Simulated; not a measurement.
# S4SnSb, PBE: a self-consistent calculation at fixed positions

Program: an electronic-structure code (development build), plane waves with its own PAW datasets. The cell is a known structure type with other elements put in, at an estimated volume. It was generated, and needn't be a real material.

## Input

Lengths are in Å, energies in eV and positions fractional. Keys for the starting density, mixing and convergence are left out.

```yaml
crystal:
  lattice:
    - [0.0, 5.776242, 0.0]
    - [5.776242, 0.0, 0.0]
    - [2.888121, 2.888121, -4.652427]
  atoms:
    - { symbol: S, position: [0.3691, 0.4359, 0.7396] }
    - { symbol: S, position: [0.5641, 0.1087, 0.2604] }
    - { symbol: S, position: [0.8913, 0.8245, 0.7396] }
    - { symbol: S, position: [0.1755, 0.6309, 0.2604] }
    - { symbol: Sn, position: [0.0, 0.0, 0.0] }
    - { symbol: Sb, position: [0.25, 0.75, 0.5] }
kpoints:
  mp_grid: { grid: [4, 4, 4], shift: [0.0, 0.0, 0.0] }
magnetization:
  spin_polarized: false
scf:
  occupations: { method: fermi_dirac }
  lower_state_search: "off"
hamiltonian:
  pseudopotentials: { kind: paw }
  xc: pbe
basis:
  ecutwfc: 420
```

## Result

- Free energy: -16113.9207 eV per cell, -2685.6535 eV per atom (its zero depends on the PAW datasets)
- Energy extrapolated to zero smearing: -16113.8607 eV per cell
- Valence electrons: 53
- k-points at the start of the run: 14
- Spin: not polarised

Electrons near each atom are the smooth valence density's integral over a sphere (radii in Å: S 1.32, Sn 1.40, Sb 1.40). The spheres may overlap, only waves up to 11 Å⁻¹ are summed, and the values aren't ionic charges.

| Atom | Electrons |
|---|---|
| S 1 | 5.58 |
| S 2 | 5.58 |
| S 3 | 5.58 |
| S 4 | 5.58 |
| Sn 5 | 12.22 |
| Sb 6 | 14.33 |

Long-wave Fourier components of the smooth valence density, as its integral over the cell times exp(-iG·r), in electrons:

| h k l | d, Å | Re | Im |
|---|---|---|---|
| 0 1 0 | 4.907 | 9.22 | 14.4 |
| 1 0 0 | 4.907 | 9.22 | -14.4 |
| 0 1 1 | 4.907 | 9.22 | -14.4 |
| 1 0 1 | 4.907 | 9.22 | 14.4 |
| 0 0 1 | 4.652 | -2.03 | 0.00 |
| 1 1 1 | 4.084 | -1.17 | 0.00 |
| 1 -1 0 | 4.084 | -1.17 | 0.00 |
| 1 1 0 | 3.069 | 17.3 | 10.4 |
| 1 -1 1 | 3.069 | 17.3 | 10.4 |
| 1 -1 -1 | 3.069 | 17.3 | -10.4 |
| 1 1 2 | 3.069 | 17.3 | -10.4 |
| 0 2 1 | 2.888 | 7.77 | 0.00 |
| 2 0 1 | 2.888 | 7.77 | 0.00 |
| 0 1 2 | 2.733 | 8.36 | 6.83 |

This state isn't known to be the ground state.
